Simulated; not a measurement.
# Tl2Tm2, r2SCAN: a self-consistent calculation at fixed positions

Program: an electronic-structure code (development build), plane waves with its own PAW datasets. The cell is disordered. It was generated, and needn't be a real material.

## Input

Lengths are in Å, energies in eV and positions fractional. Keys for the starting density, mixing and convergence are left out.

```yaml
crystal:
  lattice:
    - [5.666766, 0.280096, -0.760079]
    - [0.373495, 4.219049, -0.760694]
    - [-0.362346, -0.277866, 4.783804]
  atoms:
    - { symbol: Tl, position: [0.361048, 0.727114, 0.55315] }
    - { symbol: Tl, position: [0.118123, 0.217649, 0.214198] }
    - { symbol: Tm, position: [0.649016, 0.06863, 0.290946] }
    - { symbol: Tm, position: [0.927563, 0.634288, 0.772548] }
kpoints:
  mp_grid: { grid: [3, 4, 4], shift: [0.5, 0.5, 0.5] }
magnetization:
  spin_polarized: false
scf:
  occupations: { method: fermi_dirac }
  lower_state_search: standard
hamiltonian:
  pseudopotentials: { kind: paw }
  xc: r2scan
basis:
  ecutwfc: 500
```

## Result

- Free energy: -48761.1187 eV per cell, -12190.2797 eV per atom (its zero depends on the PAW datasets)
- Energy extrapolated to zero smearing: -48760.8171 eV per cell
- Valence electrons: 72
- k-points at the start of the run: 24
- Spin: not polarised

Electrons near each atom are the smooth valence density's integral over a sphere (radii in Å: Tl 1.40, Tm 1.40). The spheres may overlap, only waves up to 11 Å⁻¹ are summed, and the values aren't ionic charges.

| Atom | Electrons |
|---|---|
| Tl 1 | 11.50 |
| Tl 2 | 11.58 |
| Tm 3 | 20.93 |
| Tm 4 | 20.93 |

Long-wave Fourier components of the smooth valence density, as its integral over the cell times exp(-iG·r), in electrons:

| h k l | d, Å | Re | Im |
|---|---|---|---|
| 1 0 0 | 5.561 | 7.15 | 9.64 |
| 0 0 1 | 4.590 | -9.17 | -5.85 |
| 0 1 0 | 4.152 | 5.04 | 6.11 |
| 1 0 -1 | 3.900 | 9.17 | -15.6 |
| 1 1 0 | 3.523 | -16.6 | 12.0 |
| 0 1 -1 | 3.470 | 25.6 | 22.4 |
| 1 1 -1 | 3.305 | -12.6 | 5.13 |
| 1 0 1 | 3.264 | 13.1 | 19.0 |
| 1 -1 0 | 3.160 | -17.5 | 1.95 |
| 0 1 1 | 2.796 | -29.2 | -29.0 |
| 2 0 0 | 2.781 | 4.34 | -2.50 |
| 1 -1 1 | 2.680 | 30.5 | -4.75 |
| 2 0 -1 | 2.593 | 35.4 | -13.5 |
| 1 -1 -1 | 2.532 | -14.9 | -9.60 |

This state isn't known to be the ground state.
